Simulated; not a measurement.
# Sr2F2Zn2P2, a composed functional: a self-consistent calculation at fixed positions

Program: an electronic-structure code (development build), plane waves with its own PAW datasets. The cell is strained, with displaced atoms. It was generated, and needn't be a real material.

## Input

Lengths are in Å, energies in eV and positions fractional. Keys for the starting density, mixing and convergence are left out.

```yaml
crystal:
  lattice:
    - [4.194275, 0.032169, -0.014229]
    - [0.032169, 4.180164, 0.002321]
    - [-0.031805, 0.005187, 8.821764]
  atoms:
    - { symbol: Sr, position: [0.24585, 0.246982, 0.332185] }
    - { symbol: Sr, position: [0.756469, 0.763502, 0.63436] }
    - { symbol: F, position: [0.297548, 0.670604, 0.500319] }
    - { symbol: F, position: [0.724008, 0.296048, 0.516156] }
    - { symbol: Zn, position: [0.281782, 0.824204, 0.017725] }
    - { symbol: Zn, position: [0.752329, 0.278606, 0.022351] }
    - { symbol: P, position: [0.719431, 0.733264, 0.152107] }
    - { symbol: P, position: [0.275024, 0.238471, 0.825433] }
kpoints:
  mp_grid: { grid: [4, 4, 2], shift: [0.0, 0.5, 0.0] }
magnetization:
  spin_polarized: false
scf:
  occupations: { method: fermi_dirac }
  lower_state_search: "off"
hamiltonian:
  pseudopotentials: { kind: paw }
  xc: { exchange: slater, correlation: lda }
basis:
  ecutwfc: 420
```

## Result

- Free energy: -16428.7627 eV per cell, -2053.5953 eV per atom (its zero depends on the PAW datasets)
- Energy extrapolated to zero smearing: -16428.7610 eV per cell
- Valence electrons: 68
- k-points at the start of the run: 16
- Spin: not polarised

Electrons near each atom are the smooth valence density's integral over a sphere (radii in Å: Sr 1.40, F 0.96, Zn 1.40, P 1.39). The spheres may overlap, only waves up to 11 Å⁻¹ are summed, and the values aren't ionic charges.

| Atom | Electrons |
|---|---|
| Sr 1 | 8.02 |
| Sr 2 | 8.11 |
| F 3 | 6.71 |
| F 4 | 6.71 |
| Zn 5 | 11.44 |
| Zn 6 | 11.38 |
| P 7 | 4.71 |
| P 8 | 4.31 |

Long-wave Fourier components of the smooth valence density, as its integral over the cell times exp(-iG·r), in electrons:

| h k l | d, Å | Re | Im |
|---|---|---|---|
| 0 0 1 | 8.822 | 3.36 | -2.82 |
| 0 0 2 | 4.411 | 24.6 | -7.55 |
| 1 0 0 | 4.194 | -5.34 | 0.40 |
| 0 1 0 | 4.180 | -1.60 | -1.36 |
| 1 0 -1 | 3.798 | 5.48 | -0.95 |
| 0 1 1 | 3.779 | 2.18 | -0.75 |
| 1 0 1 | 3.777 | -4.81 | -0.54 |
| 0 1 -1 | 3.776 | 11.3 | -1.36 |
| 1 0 -2 | 3.050 | -17.5 | 1.87 |
| 0 1 2 | 3.036 | 8.11 | 1.15 |
| 0 1 -2 | 3.032 | -12.3 | 1.43 |
| 1 0 2 | 3.029 | 9.61 | 2.90 |
| 1 1 0 | 2.983 | 13.0 | -6.48 |
| 0 0 3 | 2.941 | 9.72 | -2.45 |

This state isn't known to be the ground state.
